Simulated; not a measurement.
# Bi8Ba4, PBEsol with spin-orbit coupling: a self-consistent calculation at fixed positions

Program: an electronic-structure code (development build), plane waves with its own PAW datasets. The cell is a known structure type with other elements put in, at an estimated volume. It was generated, and needn't be a real material.

## Input

Lengths are in Å, energies in eV and positions fractional. Keys for the starting density, mixing and convergence are left out.

```yaml
crystal:
  lattice:
    - [8.310349, 0.0, 0.0]
    - [0.0, 4.940382, 0.0]
    - [0.0, 0.0, 9.9618]
  atoms:
    - { symbol: Bi, position: [0.1393, 0.25, 0.4265] }
    - { symbol: Bi, position: [0.3607, 0.75, 0.9265] }
    - { symbol: Bi, position: [0.6393, 0.25, 0.0735] }
    - { symbol: Bi, position: [0.8607, 0.75, 0.5735] }
    - { symbol: Ba, position: [0.2366, 0.25, 0.1215] }
    - { symbol: Ba, position: [0.2634, 0.75, 0.6215] }
    - { symbol: Ba, position: [0.7366, 0.25, 0.3785] }
    - { symbol: Ba, position: [0.7634, 0.75, 0.8785] }
    - { symbol: Bi, position: [0.029, 0.25, 0.8387] }
    - { symbol: Bi, position: [0.471, 0.75, 0.3387] }
    - { symbol: Bi, position: [0.529, 0.25, 0.6613] }
    - { symbol: Bi, position: [0.971, 0.75, 0.1613] }
kpoints:
  mp_grid: { grid: [2, 4, 2], shift: [0.5, 0.0, 0.5] }
magnetization:
  noncollinear: true
  spin_orbit: true
scf:
  occupations: { method: cold, width: 0.079 }
hamiltonian:
  pseudopotentials: { kind: paw_fr }
  xc: pbesol
basis:
  ecutwfc: 420
```

## Result

- Free energy: -121736.0953 eV per cell, -10144.6746 eV per atom (its zero depends on the PAW datasets)
- Energy extrapolated to zero smearing: -121736.0953 eV per cell
- Valence electrons: 160
- k-points at the start of the run: 3
- Spin: spinor wavefunctions, with every site's spin moment under 0.01 μB

Electrons near each atom are the smooth valence density's integral over a sphere (radii in Å: Bi 1.40, Ba 1.40). The spheres may overlap, only waves up to 11 Å⁻¹ are summed, and the values aren't ionic charges.

| Atom | Electrons |
|---|---|
| Bi 1 | 12.93 |
| Bi 2 | 12.93 |
| Bi 3 | 12.93 |
| Bi 4 | 12.93 |
| Ba 5 | 7.48 |
| Ba 6 | 7.48 |
| Ba 7 | 7.48 |
| Ba 8 | 7.48 |
| Bi 9 | 12.90 |
| Bi 10 | 12.90 |
| Bi 11 | 12.90 |
| Bi 12 | 12.90 |

Long-wave Fourier components of the smooth valence density, as its integral over the cell times exp(-iG·r), in electrons:

| h k l | d, Å | Re | Im |
|---|---|---|---|
| 1 0 1 | 6.381 | -0.88 | 0.00 |
| 1 0 -1 | 6.381 | -0.88 | 0.00 |
| 0 0 2 | 4.981 | 8.65 | 0.00 |
| 0 1 1 | 4.426 | 1.61 | 0.00 |
| 0 1 -1 | 4.426 | -1.61 | 0.00 |
| 1 0 2 | 4.272 | 10.8 | 0.00 |
| 1 0 -2 | 4.272 | -10.8 | 0.00 |
| 2 0 0 | 4.155 | 10.3 | 0.00 |
| 1 1 1 | 3.906 | 9.21 | 0.00 |
| 1 1 -1 | 3.906 | 9.21 | 0.00 |
| 1 -1 1 | 3.906 | -9.21 | 0.00 |
| 1 -1 -1 | 3.906 | -9.21 | 0.00 |
| 2 0 1 | 3.835 | -7.78 | 0.00 |
| 2 0 -1 | 3.835 | 7.78 | 0.00 |

This state isn't known to be the ground state.
